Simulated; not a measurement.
# Cd2Se2, a composed functional: a self-consistent calculation at fixed positions

Program: an electronic-structure code (development build), plane waves with its own PAW datasets. The cell is disordered. It was generated, and needn't be a real material.

## Input

Lengths are in Å, energies in eV and positions fractional. Keys for the starting density, mixing and convergence are left out.

```yaml
crystal:
  lattice:
    - [4.754042, -0.892498, 0.199481]
    - [-0.267362, 4.831104, 0.605122]
    - [-0.559809, 0.24448, 4.75573]
  atoms:
    - { symbol: Cd, position: [0.811474, 0.548192, 0.264467] }
    - { symbol: Cd, position: [0.395899, 0.642971, 0.718012] }
    - { symbol: Se, position: [0.356012, 0.022974, 0.147415] }
    - { symbol: Se, position: [0.86502, 0.171981, 0.835183] }
kpoints:
  mp_grid: { grid: [4, 4, 4], shift: [0.0, 0.5, 0.0] }
magnetization:
  spin_polarized: false
scf:
  occupations: { method: fermi_dirac }
  lower_state_search: "off"
hamiltonian:
  pseudopotentials: { kind: paw }
  xc: { exchange: rpbe, correlation: lda }
basis:
  ecutwfc: 420
```

## Result

- Free energy: -27661.4726 eV per cell, -6915.3681 eV per atom (its zero depends on the PAW datasets)
- Energy extrapolated to zero smearing: -27661.4337 eV per cell
- Valence electrons: 72
- k-points at the start of the run: 32
- Spin: not polarised

Electrons near each atom are the smooth valence density's integral over a sphere (radii in Å: Cd 1.40, Se 1.40). The spheres may overlap, only waves up to 11 Å⁻¹ are summed, and the values aren't ionic charges.

| Atom | Electrons |
|---|---|
| Cd 1 | 18.57 |
| Cd 2 | 18.57 |
| Se 3 | 14.85 |
| Se 4 | 14.85 |

Long-wave Fourier components of the smooth valence density, as its integral over the cell times exp(-iG·r), in electrons:

| h k l | d, Å | Re | Im |
|---|---|---|---|
| 0 0 1 | 4.712 | 10.1 | 0.55 |
| 1 0 0 | 4.705 | -6.36 | 4.81 |
| 0 1 0 | 4.678 | -6.61 | 4.18 |
| 1 -1 0 | 3.758 | -11.5 | 0.91 |
| 0 1 1 | 3.635 | 14.1 | -8.84 |
| 1 0 -1 | 3.404 | -5.65 | 3.70 |
| 1 0 1 | 3.260 | 8.28 | -4.64 |
| 1 -1 -1 | 3.213 | 39.3 | -4.54 |
| 0 1 -1 | 3.075 | 11.4 | -8.78 |
| 1 1 0 | 3.003 | 7.23 | -23.7 |
| 1 -1 1 | 2.724 | -44.9 | 0.45 |
| 1 1 1 | 2.628 | -11.0 | 29.5 |
| 1 1 -1 | 2.446 | 8.41 | -35.0 |
| 0 0 2 | 2.356 | -27.9 | -3.08 |

This state isn't known to be the ground state.
